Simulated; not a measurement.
# P2F2Zn2Sb2, a composed functional: a self-consistent calculation at fixed positions

Program: an electronic-structure code (development build), plane waves with its own PAW datasets. The cell is a known structure type with other elements put in, then strained and with its atoms displaced. It was generated, and needn't be a real material.

## Input

Lengths are in Å, energies in eV and positions fractional. Keys for the starting density, mixing and convergence are left out.

```yaml
crystal:
  lattice:
    - [4.043568, 0.02012, -0.010529]
    - [0.02012, 4.142802, 0.000117]
    - [-0.023198, 0.000258, 9.056931]
  atoms:
    - { symbol: P, position: [0.748878, 0.75133, 0.350421] }
    - { symbol: P, position: [0.240985, 0.244021, 0.643718] }
    - { symbol: F, position: [0.237595, 0.745437, 0.499118] }
    - { symbol: F, position: [0.769217, 0.247116, 0.494618] }
    - { symbol: Zn, position: [0.253882, 0.745403, 0.999048] }
    - { symbol: Zn, position: [0.75512, 0.258746, 0.003235] }
    - { symbol: Sb, position: [0.23746, 0.246457, 0.166524] }
    - { symbol: Sb, position: [0.738333, 0.742763, 0.832471] }
kpoints:
  mp_grid: { grid: [3, 3, 1], shift: [0, 0, 0] }
magnetization:
  spin_polarized: false
scf:
  occupations: { method: fermi_dirac }
hamiltonian:
  pseudopotentials: { kind: paw }
  xc: { exchange: pbe, correlation: pbe, exx: { coeff: 0.084 } }
basis:
  ecutwfc: 420
```

## Result

The hybrid ran on the mesh above. Its free energy and density were then corrected to a 5×4×2 mesh, by adding the change that a PBE run showed between the two meshes.

- Free energy: -22729.6611 eV per cell, -2841.2076 eV per atom (its zero depends on the PAW datasets)
- Valence electrons: 78
- k-points at the start of the run: 5
- Spin: not polarised

Electrons near each atom are the smooth valence density's integral over a sphere (radii in Å: P 1.39, F 0.96, Zn 1.40, Sb 1.40). The spheres may overlap, only waves up to 11 Å⁻¹ are summed, and the values aren't ionic charges.

| Atom | Electrons |
|---|---|
| P 1 | 3.63 |
| P 2 | 3.62 |
| F 3 | 6.57 |
| F 4 | 6.57 |
| Zn 5 | 11.56 |
| Zn 6 | 11.57 |
| Sb 7 | 13.28 |
| Sb 8 | 13.26 |

Long-wave Fourier components of the smooth valence density, as its integral over the cell times exp(-iG·r), in electrons:

| h k l | d, Å | Re | Im |
|---|---|---|---|
| 0 0 1 | 9.057 | 17.7 | -0.48 |
| 0 0 2 | 4.528 | 19.3 | 0.08 |
| 0 1 0 | 4.143 | -1.02 | 0.01 |
| 1 0 0 | 4.043 | 1.47 | -0.01 |
| 0 1 1 | 3.767 | -15.6 | -0.54 |
| 0 1 -1 | 3.767 | 13.8 | 0.57 |
| 1 0 -1 | 3.699 | 12.6 | 1.31 |
| 1 0 1 | 3.685 | -14.8 | -1.24 |
| 0 1 2 | 3.057 | -19.5 | -0.74 |
| 0 1 -2 | 3.057 | 18.1 | 0.38 |
| 1 0 -2 | 3.024 | 19.3 | 0.97 |
| 0 0 3 | 3.019 | -8.81 | -1.01 |
| 1 0 2 | 3.008 | -17.1 | -1.48 |
| 1 1 0 | 2.908 | 7.10 | -2.70 |

This state isn't known to be the ground state.
